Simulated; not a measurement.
# BaO3, PBE: a self-consistent calculation at fixed positions

Program: an electronic-structure code (development build), plane waves with its own PAW datasets. The cell is a crystal's, with a point defect. It was generated, and needn't be a real material.

## Input

Lengths are in Å, energies in eV and positions fractional. Keys for the starting density, mixing and convergence are left out.

```yaml
crystal:
  lattice:
    - [4.492169, -0.003207, -0.023306]
    - [-0.003207, 4.460403, -0.020468]
    - [-0.023306, -0.020468, 4.454206]
  atoms:
    - { symbol: Ba, position: [0.992141, 0.071997, 0.952616] }
    - { symbol: O, position: [0.449104, 0.49983, 0.030994] }
    - { symbol: O, position: [0.929343, 0.522121, 0.487158] }
    - { symbol: O, position: [0.438095, 0.933937, 0.498193] }
kpoints:
  mp_grid: { grid: [4, 4, 4], shift: [0.5, 0.5, 0.5] }
magnetization:
  spin_polarized: false
scf:
  occupations: { method: fermi_dirac }
  lower_state_search: "off"
hamiltonian:
  pseudopotentials: { kind: paw }
  xc: pbe
basis:
  ecutwfc: 420
```

## Result

- Free energy: -7643.7686 eV per cell, -1910.9422 eV per atom (its zero depends on the PAW datasets)
- Energy extrapolated to zero smearing: -7643.5863 eV per cell
- Valence electrons: 28
- k-points at the start of the run: 32
- Spin: not polarised

Electrons near each atom are the smooth valence density's integral over a sphere (radii in Å: Ba 1.40, O 0.95). The spheres may overlap, only waves up to 11 Å⁻¹ are summed, and the values aren't ionic charges.

| Atom | Electrons |
|---|---|
| Ba 1 | 7.27 |
| O 2 | 5.21 |
| O 3 | 5.21 |
| O 4 | 5.19 |

Long-wave Fourier components of the smooth valence density, as its integral over the cell times exp(-iG·r), in electrons:

| h k l | d, Å | Re | Im |
|---|---|---|---|
| 1 0 0 | 4.492 | 0.64 | -1.12 |
| 0 1 0 | 4.460 | -0.54 | 0.34 |
| 0 0 1 | 4.454 | 0.14 | 0.18 |
| 1 0 -1 | 3.179 | -0.29 | -3.10 |
| 1 -1 0 | 3.167 | -0.68 | 0.85 |
| 0 1 -1 | 3.166 | -1.40 | -6.21 |
| 1 1 0 | 3.163 | 0.31 | -4.65 |
| 1 0 1 | 3.146 | -0.72 | 0.20 |
| 0 1 1 | 3.137 | -0.35 | -1.82 |
| 1 1 -1 | 2.596 | 11.8 | 3.85 |
| 1 -1 -1 | 2.582 | 13.0 | 4.12 |
| 1 -1 1 | 2.580 | 12.4 | 4.61 |
| 1 1 1 | 2.562 | 12.4 | 4.45 |
| 2 0 0 | 2.246 | 8.75 | 7.09 |

This state isn't known to be the ground state.
